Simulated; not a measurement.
# K4Pb4O6, PBEsol: a self-consistent calculation at fixed positions

Program: an electronic-structure code (development build), plane waves with its own PAW datasets. The cell is a crystal's, with a point defect. It was generated, and needn't be a real material.

## Input

Lengths are in Å, energies in eV and positions fractional. Keys for the starting density, mixing and convergence are left out.

```yaml
crystal:
  lattice:
    - [-4.254236, 4.268784, 4.26162]
    - [4.260403, -4.281664, 4.280667]
    - [4.248835, 4.276263, -4.2745]
  atoms:
    - { symbol: K, position: [0.03242, 0.064768, 0.057691] }
    - { symbol: K, position: [0.497537, 0.026657, 0.459885] }
    - { symbol: Pb, position: [0.472237, 0.491654, 0.022437] }
    - { symbol: K, position: [0.970096, 0.453752, 0.4885] }
    - { symbol: O, position: [0.257891, 0.544235, 0.269616] }
    - { symbol: O, position: [0.718866, 0.936745, 0.202984] }
    - { symbol: O, position: [0.289381, 0.245256, 0.544713] }
    - { symbol: O, position: [0.234235, 0.742905, 0.971364] }
    - { symbol: O, position: [0.546397, 0.321429, 0.254195] }
    - { symbol: O, position: [0.997143, 0.218414, 0.776719] }
    - { symbol: Pb, position: [0.494895, 0.51565, 0.514978] }
    - { symbol: K, position: [0.495651, 0.000404, 0.989163] }
    - { symbol: Pb, position: [0.00584, 0.507217, 0.022215] }
    - { symbol: Pb, position: [0.036648, 0.005855, 0.531973] }
kpoints:
  mp_grid: { grid: [3, 3, 3], shift: [0.5, 0.5, 0.5] }
magnetization:
  spin_polarized: false
scf:
  occupations: { method: cold, width: 0.0207 }
  lower_state_search: "off"
hamiltonian:
  pseudopotentials: { kind: paw }
  xc: pbesol
basis:
  ecutwfc: 420
```

## Result

- Free energy: -56448.0726 eV per cell, -4032.0052 eV per atom (its zero depends on the PAW datasets)
- Energy extrapolated to zero smearing: -56448.0726 eV per cell
- Valence electrons: 128
- k-points at the start of the run: 14
- Spin: not polarised

Electrons near each atom are the smooth valence density's integral over a sphere (radii in Å: K 1.40, Pb 1.40, O 0.95). The spheres may overlap, only waves up to 11 Å⁻¹ are summed, and the values aren't ionic charges.

| Atom | Electrons |
|---|---|
| K 1 | 7.86 |
| K 2 | 7.85 |
| Pb 3 | 11.78 |
| K 4 | 7.84 |
| O 5 | 5.67 |
| O 6 | 5.47 |
| O 7 | 5.64 |
| O 8 | 5.53 |
| O 9 | 5.55 |
| O 10 | 5.58 |
| Pb 11 | 12.10 |
| K 12 | 8.22 |
| Pb 13 | 12.24 |
| Pb 14 | 12.16 |

Long-wave Fourier components of the smooth valence density, as the integral over the cell of the density times exp(-iG·r), in electrons:

| h k l | d, Å | Re | Im |
|---|---|---|---|
| 0 1 -1 | 6.050 | -9.84 | 5.54 |
| 1 -1 0 | 6.033 | 9.29 | 10.5 |
| 0 1 0 | 6.033 | -10.1 | -12.6 |
| 1 0 0 | 6.032 | -2.40 | -15.4 |
| 0 0 1 | 6.026 | 1.91 | -13.1 |
| 1 0 -1 | 6.024 | -1.09 | -12.0 |
| 1 -1 1 | 4.272 | -16.2 | 9.22 |
| 1 1 -1 | 4.271 | -17.5 | 2.99 |
| 1 -1 -1 | 4.255 | -17.8 | 3.13 |
| 1 -2 1 | 3.492 | -3.60 | -0.88 |
| 0 2 -1 | 3.491 | -6.10 | 11.7 |
| 0 1 -2 | 3.487 | -3.19 | 4.42 |
| 1 1 -2 | 3.486 | 0.11 | -4.76 |
| 1 -2 0 | 3.483 | 5.15 | 9.57 |

This state isn't known to be the ground state.
